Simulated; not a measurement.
# HoP, PBE: a self-consistent calculation at fixed positions

Program: an electronic-structure code (development build), plane waves with its own PAW datasets. The cell is a known structure type with other elements put in, then strained and with its atoms displaced. It was generated, and needn't be a real material.

## Input

Lengths are in Å, energies in eV and positions fractional. Keys for the starting density, mixing and convergence are left out.

```yaml
crystal:
  lattice:
    - [0.013138, 2.661984, 2.753429]
    - [2.7603, 0.001636, 2.764931]
    - [2.799735, 2.712921, -0.0378]
  atoms:
    - { symbol: Ho, position: [0.903085, 0.104122, 0.990469] }
    - { symbol: P, position: [0.37626, 0.568011, 0.560205] }
kpoints:
  mp_grid: { grid: [6, 6, 6], shift: [0.0, 0.5, 0.0] }
magnetization:
  spin_polarized: false
scf:
  occupations: { method: fermi_dirac }
  lower_state_search: "off"
hamiltonian:
  pseudopotentials: { kind: paw }
  xc: pbe
basis:
  ecutwfc: 420
```

## Result

- Free energy: -12075.1183 eV per cell, -6037.5592 eV per atom (its zero depends on the PAW datasets)
- Energy extrapolated to zero smearing: -12074.8034 eV per cell
- Valence electrons: 26
- k-points at the start of the run: 108
- Spin: not polarised

Electrons near each atom are the smooth valence density's integral over a sphere (radii in Å: Ho 1.40, P 1.39). The spheres may overlap, only waves up to 11 Å⁻¹ are summed, and the values aren't ionic charges.

| Atom | Electrons |
|---|---|
| Ho 1 | 19.09 |
| P 2 | 4.71 |

Long-wave Fourier components of the smooth valence density, as its integral over the cell times exp(-iG·r), in electrons:

| h k l | d, Å | Re | Im |
|---|---|---|---|
| 0 0 1 | 3.219 | 12.2 | 1.68 |
| 1 1 1 | 3.161 | 12.0 | 0.27 |
| 0 1 0 | 3.158 | 9.25 | -7.70 |
| 1 0 0 | 3.139 | 10.0 | 6.56 |
| 1 1 0 | 2.778 | 14.2 | -0.03 |
| 0 1 1 | 2.773 | 11.6 | -8.28 |
| 1 0 1 | 2.686 | 11.1 | 8.24 |
| 1 0 -1 | 1.972 | 7.95 | 5.04 |
| 1 2 1 | 1.954 | 7.51 | -5.53 |
| 0 1 -1 | 1.948 | 7.06 | -5.93 |
| 1 1 2 | 1.948 | 9.23 | 0.58 |
| 2 1 1 | 1.914 | 7.31 | 5.28 |
| 1 -1 0 | 1.911 | 2.74 | 8.58 |
| 1 1 -1 | 1.685 | 7.43 | -0.74 |

This state isn't known to be the ground state.
